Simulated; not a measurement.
# Mn2K2O8, a composed functional: a self-consistent calculation at fixed positions

Program: an electronic-structure code (development build), plane waves with its own PAW datasets. The cell is a known structure type with other elements put in, at an estimated volume. It was generated, and needn't be a real material.

## Input

Lengths are in Å, energies in eV and positions fractional. Keys for the starting density, mixing and convergence are left out.

```yaml
crystal:
  lattice:
    - [0.0, 5.59749439, 0.0]
    - [5.59749439, 0.0, 0.0]
    - [2.79874669, 2.79874669, -6.48217588]
  atoms:
    - { symbol: Mn, position: [0.0, 0.0, 0.0] }
    - { symbol: Mn, position: [0.75, 0.25, 0.5] }
    - { symbol: K, position: [0.5, 0.5, 0.0] }
    - { symbol: K, position: [0.25, 0.75, 0.5] }
    - { symbol: O, position: [0.19, 0.317, 0.854] }
    - { symbol: O, position: [0.067, 0.206, 0.354] }
    - { symbol: O, position: [0.956, 0.829, 0.854] }
    - { symbol: O, position: [0.579, 0.44, 0.354] }
    - { symbol: O, position: [0.56, 0.933, 0.646] }
    - { symbol: O, position: [0.683, 0.044, 0.146] }
    - { symbol: O, position: [0.794, 0.421, 0.646] }
    - { symbol: O, position: [0.171, 0.81, 0.146] }
kpoints:
  mp_grid: { grid: [4, 4, 3], shift: [0.5, 0.5, 0.0] }
magnetization:
  spin_polarized: false
scf:
  occupations: { method: fermi_dirac }
  lower_state_search: "off"
hamiltonian:
  pseudopotentials: { kind: paw }
  xc: { exchange: { b88: 0.42, rpw86: 0.58 }, correlation: vwn5 }
basis:
  ecutwfc: 420
```

## Result

- Free energy: -15657.7441 eV per cell, -1304.8120 eV per atom (its zero depends on the PAW datasets)
- Energy extrapolated to zero smearing: -15657.7373 eV per cell
- Valence electrons: 96
- k-points at the start of the run: 24
- Spin: not polarised

Electrons near each atom are the smooth valence density's integral over a sphere (radii in Å: Mn 1.40, K 1.40, O 0.95). The spheres may overlap, only waves up to 11 Å⁻¹ are summed, and the values aren't ionic charges.

| Atom | Electrons |
|---|---|
| Mn 1 | 15.91 |
| Mn 2 | 15.91 |
| K 3 | 7.85 |
| K 4 | 7.85 |
| O 5 | 5.47 |
| O 6 | 5.47 |
| O 7 | 5.47 |
| O 8 | 5.47 |
| O 9 | 5.47 |
| O 10 | 5.47 |
| O 11 | 5.47 |
| O 12 | 5.47 |

Long-wave Fourier components of the smooth valence density, as the integral over the cell of the density times exp(-iG·r), in electrons:

| h k l | d, Å | Re | Im |
|---|---|---|---|
| 0 1 0 | 5.139 | 9.85 | -9.85 |
| 0 1 1 | 5.139 | 9.85 | 9.85 |
| 1 0 0 | 5.139 | 9.85 | 9.85 |
| 1 0 1 | 5.139 | 9.85 | -9.85 |
| 0 1 2 | 3.421 | 13.2 | -13.2 |
| 1 0 2 | 3.421 | 13.2 | 13.2 |
| 0 1 -1 | 3.421 | 13.2 | 13.2 |
| 1 0 -1 | 3.421 | 13.2 | -13.2 |
| 1 -1 1 | 3.378 | 33.4 | 0.00 |
| 1 -1 -1 | 3.378 | 33.4 | 0.00 |
| 1 1 2 | 3.378 | 33.4 | 0.00 |
| 1 1 0 | 3.378 | 33.4 | 0.00 |
| 0 0 2 | 3.241 | 22.4 | 0.00 |
| 0 2 1 | 2.799 | 13.8 | 0.00 |

This state isn't known to be the ground state. Spin polarisation was switched off, and a magnetic state may lie much lower.
